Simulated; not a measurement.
# Cl2N2Ti2, r2SCAN50: a self-consistent calculation at fixed positions

Program: an electronic-structure code (development build), plane waves with its own PAW datasets. The cell is a known structure type with other elements put in, at an estimated volume. It was generated, and needn't be a real material.

## Input

Lengths are in Å, energies in eV and positions fractional. Keys for the starting density, mixing and convergence are left out.

```yaml
crystal:
  lattice:
    - [1.764267, 3.055798, 0.0]
    - [-1.764267, 3.055798, 0.0]
    - [0.0, -2.037199, 9.031115]
  atoms:
    - { symbol: Cl, position: [0.3868, 0.3868, 0.1604] }
    - { symbol: Cl, position: [0.6132, 0.6132, 0.8396] }
    - { symbol: "N", position: [0.2039, 0.2039, 0.6117] }
    - { symbol: "N", position: [0.7961, 0.7961, 0.3883] }
    - { symbol: Ti, position: [0.1194, 0.1194, 0.3582], spin: 1.0 }
    - { symbol: Ti, position: [0.8806, 0.8806, 0.6418], spin: 1.0 }
kpoints:
  mp_grid: { grid: [4, 4, 1], shift: [0, 0, 0] }
magnetization:
  spin_polarized: true
scf:
  occupations: { method: fermi_dirac, width: 0.0679 }
hamiltonian:
  pseudopotentials: { kind: paw }
  xc: r2scan50
basis:
  ecutwfc: 500
```

## Result

The hybrid ran on the mesh above. Its free energy and density were then corrected to a 6×6×2 mesh, by adding the change that an r2SCAN run showed between the two meshes.

- Free energy: -7947.5778 eV per cell, -1324.5963 eV per atom (its zero depends on the PAW datasets)
- Valence electrons: 48
- k-points at the start of the run: 7
- Spin: collinear, with every site's spin moment under 0.01 μB

Electrons near each atom are the smooth valence density's integral over a sphere (radii in Å: Cl 1.28, N 1.02, Ti 1.40). The spheres may overlap, only waves up to 11 Å⁻¹ are summed, and the values aren't ionic charges.

| Atom | Electrons |
|---|---|
| Cl 1 | 6.23 |
| Cl 2 | 6.23 |
| N 3 | 4.96 |
| N 4 | 4.96 |
| Ti 5 | 10.86 |
| Ti 6 | 10.86 |

Long-wave Fourier components of the smooth valence density, as the integral over the cell of the density times exp(-iG·r), in electrons:

| h k l | d, Å | Re | Im |
|---|---|---|---|
| 0 0 1 | 9.031 | -14.3 | 0.00 |
| 0 0 2 | 4.516 | -6.76 | 0.00 |
| 0 1 0 | 3.037 | 7.01 | 0.00 |
| 1 0 0 | 3.037 | 7.01 | 0.00 |
| 1 1 -1 | 3.037 | 7.01 | 0.00 |
| 0 0 3 | 3.010 | 9.08 | 0.00 |
| 0 1 -1 | 2.981 | -3.91 | 0.00 |
| 1 0 -1 | 2.981 | -3.91 | 0.00 |
| 1 1 0 | 2.981 | -3.91 | 0.00 |
| 1 1 -2 | 2.785 | -16.4 | 0.00 |
| 0 1 1 | 2.785 | -16.4 | 0.00 |
| 1 0 1 | 2.785 | -16.4 | 0.00 |
| 0 1 -2 | 2.662 | 1.26 | 0.00 |
| 1 0 -2 | 2.662 | 1.26 | 0.00 |

This state isn't known to be the ground state. A hybrid can settle in a wrong state on a partly filled d or f shell, so these values are doubtful.
